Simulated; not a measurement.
# Se2ErRb, PBE: a self-consistent calculation at fixed positions

Program: an electronic-structure code (development build), plane waves with its own PAW datasets. The cell is a slab in vacuum. It was generated, and needn't be a real material.

## Input

Lengths are in Å, energies in eV and positions fractional. Keys for the starting density, mixing and convergence are left out.

```yaml
crystal:
  lattice:
    - [4.358744, 0.0, 0.0]
    - [0.033175, -8.18434, 0.0]
    - [0.0, 0.0, 18.92474396]
  atoms:
    - { symbol: Se, position: [0.898607, 0.600075, 0.54255845] }
    - { symbol: Se, position: [0.384319, 0.18663, 0.55085258] }
    - { symbol: Er, position: [0.394392, 0.471618, 0.44914742] }
    - { symbol: Rb, position: [0.884794, 0.96649, 0.45233252] }
kpoints:
  mp_grid: { grid: [4, 3, 1], shift: [0.5, 0.0, 0.0] }
magnetization:
  spin_polarized: false
scf:
  occupations: { method: fermi_dirac }
  lower_state_search: "off"
hamiltonian:
  pseudopotentials: { kind: paw }
  xc: pbe
efield:
  axis: 3
  dipole_correction: true
  amplitude: -0.125
basis:
  ecutwfc: 420
```

## Result

- Free energy: -26293.0803 eV per cell, -6573.2701 eV per atom (its zero depends on the PAW datasets)
- Energy extrapolated to zero smearing: -26292.7344 eV per cell
- Valence electrons: 63
- k-points at the start of the run: 6
- Spin: not polarised

Electrons near each atom are the smooth valence density's integral over a sphere (radii in Å: Se 1.40, Er 1.40, Rb 1.40). The spheres may overlap, only waves up to 11 Å⁻¹ are summed, and the values aren't ionic charges.

| Atom | Electrons |
|---|---|
| Se 1 | 14.79 |
| Se 2 | 14.73 |
| Er 3 | 19.88 |
| Rb 4 | 7.45 |

Long-wave Fourier components of the smooth valence density, as the integral over the cell of the density times exp(-iG·r), in electrons:

| h k l | d, Å | Re | Im |
|---|---|---|---|
| 0 0 1 | 18.925 | -59.3 | 0.04 |
| 0 0 2 | 9.462 | 49.1 | -0.31 |
| 0 1 0 | 8.184 | -18.8 | -7.07 |
| 0 1 1 | 7.512 | 19.2 | 9.13 |
| 0 1 -1 | 7.512 | 16.5 | 3.90 |
| 0 0 3 | 6.308 | -34.5 | 0.84 |
| 0 1 2 | 6.190 | -17.6 | -9.73 |
| 0 1 -2 | 6.190 | -12.7 | -0.18 |
| 0 1 3 | 4.996 | 14.1 | 8.89 |
| 0 1 -3 | 4.996 | 8.23 | -3.41 |
| 0 0 4 | 4.731 | 18.3 | -1.54 |
| 1 0 0 | 4.359 | -8.52 | -7.71 |
| 1 0 1 | 4.247 | 6.38 | 9.79 |
| 1 0 -1 | 4.247 | 9.36 | 4.52 |

This state isn't known to be the ground state. Spin polarisation was switched off, and a magnetic state may lie much lower.
